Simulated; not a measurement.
# Ce3Au3In3, PBE: a self-consistent calculation at fixed positions

Program: an electronic-structure code (development build), plane waves with its own PAW datasets. The cell is disordered. It was generated, and needn't be a real material.

## Input

Lengths are in Å, energies in eV and positions fractional. Keys for the starting density, mixing and convergence are left out.

```yaml
crystal:
  lattice:
    - [7.161989, 0.956628, -0.221918]
    - [1.940754, 6.037328, -0.3019]
    - [-0.571612, 0.112184, 5.885395]
  atoms:
    - { symbol: Ce, position: [0.776044, 0.370793, 0.784182] }
    - { symbol: Ce, position: [0.304359, 0.362867, 0.437238] }
    - { symbol: Ce, position: [0.310586, 0.093789, 0.926407] }
    - { symbol: Au, position: [0.677901, 0.387736, 0.268956] }
    - { symbol: Au, position: [0.151482, 0.730805, 0.794642] }
    - { symbol: Au, position: [0.442213, 0.783718, 0.500396] }
    - { symbol: In, position: [0.090852, 0.880043, 0.225867] }
    - { symbol: In, position: [0.739015, 0.894431, 0.722178] }
    - { symbol: In, position: [0.717769, 0.873218, 0.251339] }
kpoints:
  mp_grid: { grid: [3, 3, 3], shift: [0.0, 0.0, 0.5] }
magnetization:
  spin_polarized: false
scf:
  occupations: { method: methfessel_paxton, width: 0.0101 }
  lower_state_search: "off"
hamiltonian:
  pseudopotentials: { kind: paw }
  xc: pbe
basis:
  ecutwfc: 420
```

## Result

- Free energy: -75968.9470 eV per cell, -8440.9941 eV per atom (its zero depends on the PAW datasets)
- Energy extrapolated to zero smearing: -75968.9470 eV per cell
- Valence electrons: 132
- k-points at the start of the run: 14
- Spin: not polarised

Electrons near each atom are the smooth valence density's integral over a sphere (radii in Å: Ce 1.40, Au 1.40, In 1.40). The spheres may overlap, only waves up to 11 Å⁻¹ are summed, and the values aren't ionic charges.

| Atom | Electrons |
|---|---|
| Ce 1 | 9.30 |
| Ce 2 | 9.34 |
| Ce 3 | 9.40 |
| Au 4 | 17.83 |
| Au 5 | 17.87 |
| Au 6 | 17.97 |
| In 7 | 11.57 |
| In 8 | 11.66 |
| In 9 | 11.54 |

Long-wave Fourier components of the smooth valence density, as its integral over the cell times exp(-iG·r), in electrons:

| h k l | d, Å | Re | Im |
|---|---|---|---|
| 1 0 0 | 6.487 | -12.2 | 3.29 |
| 0 0 1 | 5.869 | -12.6 | -2.16 |
| 0 1 0 | 5.731 | 8.72 | 25.7 |
| 1 1 0 | 5.657 | 17.6 | -0.07 |
| 1 0 -1 | 4.610 | 5.72 | -9.46 |
| 1 1 -1 | 4.297 | 6.61 | 14.2 |
| 1 0 1 | 4.133 | 31.2 | 8.13 |
| 0 1 -1 | 4.113 | 17.1 | -11.7 |
| 0 1 1 | 4.088 | -5.58 | -5.93 |
| 1 1 1 | 3.881 | -5.34 | -0.69 |
| 1 -1 0 | 3.600 | -8.85 | -9.27 |
| 2 1 0 | 3.545 | 14.4 | 14.0 |
| 2 0 0 | 3.244 | -26.9 | -16.5 |
| 2 1 -1 | 3.215 | 1.21 | -12.6 |

This state isn't known to be the ground state.
